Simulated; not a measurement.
# Zr4O16Ge4, a composed functional: a self-consistent calculation at fixed positions

Program: an electronic-structure code (development build), plane waves with its own PAW datasets. The cell is strained, with displaced atoms. It was generated, and needn't be a real material.

## Input

Lengths are in Å, energies in eV and positions fractional. Keys for the starting density, mixing and convergence are left out.

```yaml
crystal:
  lattice:
    - [-2.411755, 2.439734, 5.201761]
    - [4.787063, -0.015222, -0.00979]
    - [2.381311, 7.150569, -5.138025]
  atoms:
    - { symbol: Zr, position: [0.264292, 0.529137, 0.250627] }
    - { symbol: Zr, position: [0.745217, 0.514807, 0.741023] }
    - { symbol: Zr, position: [0.366885, 0.751701, 0.878972] }
    - { symbol: Zr, position: [0.854777, 0.727127, 0.384451] }
    - { symbol: O, position: [0.180308, 0.336846, 0.025629] }
    - { symbol: O, position: [0.687917, 0.315055, 0.560069] }
    - { symbol: O, position: [0.360835, 0.179535, 0.714767] }
    - { symbol: O, position: [0.903029, 0.199388, 0.224466] }
    - { symbol: O, position: [0.038961, 0.816979, 0.870785] }
    - { symbol: O, position: [0.523705, 0.80044, 0.37956] }
    - { symbol: O, position: [0.104384, 0.505203, 0.44346] }
    - { symbol: O, position: [0.59928, 0.503167, 0.950678] }
    - { symbol: O, position: [0.425592, 0.936972, 0.080176] }
    - { symbol: O, position: [0.914939, 0.89532, 0.569667] }
    - { symbol: O, position: [0.234033, 0.093356, 0.425546] }
    - { symbol: O, position: [0.7367, 0.115241, 0.904782] }
    - { symbol: O, position: [0.075438, 0.411239, 0.7466] }
    - { symbol: O, position: [0.590467, 0.449529, 0.274484] }
    - { symbol: O, position: [0.030764, 0.717779, 0.174115] }
    - { symbol: O, position: [0.528651, 0.734908, 0.692144] }
    - { symbol: Ge, position: [0.975264, 0.991042, 0.99699] }
    - { symbol: Ge, position: [0.504131, 0.004984, 0.490313] }
    - { symbol: Ge, position: [0.146752, 0.22825, 0.62954] }
    - { symbol: Ge, position: [0.647454, 0.297908, 0.129784] }
kpoints:
  mp_grid: { grid: [3, 4, 2], shift: [0.0, 0.0, 0.0] }
magnetization:
  spin_polarized: false
scf:
  occupations: { method: cold, width: 0.0745 }
  lower_state_search: "off"
hamiltonian:
  pseudopotentials: { kind: paw }
  xc:
    exchange: { pbe: { weight: 1.0, kappa: 0.528, mu: 0.2382 } }
    correlation: pbe
basis:
  ecutwfc: 420
```

## Result

- Free energy: -43028.5904 eV per cell, -1792.8579 eV per atom (its zero depends on the PAW datasets)
- Energy extrapolated to zero smearing: -43028.5904 eV per cell
- Valence electrons: 200
- k-points at the start of the run: 14
- Spin: not polarised

Electrons near each atom are the smooth valence density's integral over a sphere (radii in Å: Zr 1.40, O 0.95, Ge 1.40). The spheres may overlap, only waves up to 11 Å⁻¹ are summed, and the values aren't ionic charges.

| Atom | Electrons |
|---|---|
| Zr 1 | 10.68 |
| Zr 2 | 10.62 |
| Zr 3 | 10.24 |
| Zr 4 | 10.64 |
| O 5 | 5.87 |
| O 6 | 5.96 |
| O 7 | 6.22 |
| O 8 | 5.79 |
| O 9 | 5.85 |
| O 10 | 6.01 |
| O 11 | 5.78 |
| O 12 | 5.89 |
| O 13 | 5.80 |
| O 14 | 5.91 |
| O 15 | 5.77 |
| O 16 | 5.85 |
| O 17 | 5.81 |
| O 18 | 5.92 |
| O 19 | 5.84 |
| O 20 | 5.84 |
| Ge 21 | 14.94 |
| Ge 22 | 15.26 |
| Ge 23 | 16.14 |
| Ge 24 | 14.80 |

Long-wave Fourier components of the smooth valence density, as the integral over the cell of the density times exp(-iG·r), in electrons:

| h k l | d, Å | Re | Im |
|---|---|---|---|
| 0 0 1 | 8.659 | -2.01 | 1.56 |
| 1 0 0 | 5.641 | -0.40 | 1.64 |
| 1 0 -1 | 5.181 | 1.16 | 0.65 |
| 1 0 1 | 4.374 | 10.6 | 7.41 |
| 1 -1 -1 | 4.352 | 2.48 | -10.9 |
| 0 1 0 | 4.339 | 2.12 | -7.53 |
| 0 0 2 | 4.330 | 7.58 | -3.27 |
| 1 -1 0 | 4.213 | 2.42 | -2.68 |
| 0 1 1 | 4.186 | 0.36 | 5.51 |
| 1 0 -2 | 3.786 | 0.29 | 3.31 |
| 0 1 -1 | 3.631 | -4.63 | -4.58 |
| 1 -1 -2 | 3.630 | 6.15 | 0.98 |
| 1 -1 1 | 3.398 | -2.13 | 9.52 |
| 0 1 2 | 3.377 | 3.24 | 0.92 |

This state isn't known to be the ground state.
